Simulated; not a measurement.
# Pd4P4Se4, a composed functional: a self-consistent calculation at fixed positions

Program: an electronic-structure code (development build), plane waves with its own PAW datasets. The cell is a slab in vacuum. It was generated, and needn't be a real material.

## Input

Lengths are in Å, energies in eV and positions fractional. Keys for the starting density, mixing and convergence are left out.

```yaml
crystal:
  lattice:
    - [12.837196, 0.0, 0.0]
    - [0.129623, -5.846052, 0.0]
    - [0.0, 0.0, 15.421976]
  atoms:
    - { symbol: Pd, position: [0.309584, 0.033469, 0.153017] }
    - { symbol: Pd, position: [0.127452, 0.544059, 0.042345] }
    - { symbol: Pd, position: [0.864314, 0.486761, 0.148706] }
    - { symbol: Pd, position: [0.61235, 0.968309, 0.055043] }
    - { symbol: P, position: [0.691676, 0.613453, 0.030429] }
    - { symbol: P, position: [0.460279, 0.92743, 0.012977] }
    - { symbol: P, position: [0.063135, 0.083365, 0.064635] }
    - { symbol: P, position: [0.31993, 0.365553, 0.097425] }
    - { symbol: Se, position: [0.559247, 0.332264, 0.076246] }
    - { symbol: Se, position: [0.802658, 0.14946, 0.081141] }
    - { symbol: Se, position: [0.183415, 0.88839, 0.035254] }
    - { symbol: Se, position: [0.956632, 0.630906, 0.035654] }
kpoints:
  mp_grid: { grid: [2, 3, 1], shift: [0.0, 0.0, 0.0] }
magnetization:
  spin_polarized: false
scf:
  occupations: { method: fermi_dirac }
  lower_state_search: "off"
hamiltonian:
  pseudopotentials: { kind: paw }
  xc: { exchange: { rpbe: 0.23, pbe: 0.77 }, correlation: pbe }
basis:
  ecutwfc: 420
```

## Result

- Free energy: -52797.2872 eV per cell, -4399.7739 eV per atom (its zero depends on the PAW datasets)
- Energy extrapolated to zero smearing: -52797.1301 eV per cell
- Valence electrons: 156
- k-points at the start of the run: 4
- Spin: not polarised

Electrons near each atom are the smooth valence density's integral over a sphere (radii in Å: Pd 1.40, P 1.39, Se 1.40). The spheres may overlap, only waves up to 11 Å⁻¹ are summed, and the values aren't ionic charges.

| Atom | Electrons |
|---|---|
| Pd 1 | 17.27 |
| Pd 2 | 17.56 |
| Pd 3 | 17.23 |
| Pd 4 | 17.74 |
| P 5 | 4.18 |
| P 6 | 4.42 |
| P 7 | 4.66 |
| P 8 | 4.34 |
| Se 9 | 15.00 |
| Se 10 | 14.85 |
| Se 11 | 15.66 |
| Se 12 | 15.17 |

Long-wave Fourier components of the smooth valence density, as its integral over the cell times exp(-iG·r), in electrons:

| h k l | d, Å | Re | Im |
|---|---|---|---|
| 0 0 1 | 15.422 | 130 | -67.0 |
| 1 0 0 | 12.834 | 11.9 | 3.28 |
| 1 0 1 | 9.865 | 13.8 | 0.22 |
| 1 0 -1 | 9.865 | 7.82 | 6.21 |
| 0 0 2 | 7.711 | 72.4 | -97.9 |
| 1 0 2 | 6.610 | 15.7 | -2.32 |
| 1 0 -2 | 6.610 | 1.60 | 5.63 |
| 2 0 0 | 6.417 | -9.19 | -9.71 |
| 2 0 1 | 5.925 | 8.40 | -8.13 |
| 2 0 -1 | 5.925 | -14.3 | -30.3 |
| 0 1 0 | 5.846 | 3.78 | -2.19 |
| 0 1 1 | 5.466 | -7.16 | 0.50 |
| 0 1 -1 | 5.466 | 13.2 | 4.39 |
| 1 1 0 | 5.365 | -17.1 | 4.90 |

This state isn't known to be the ground state.
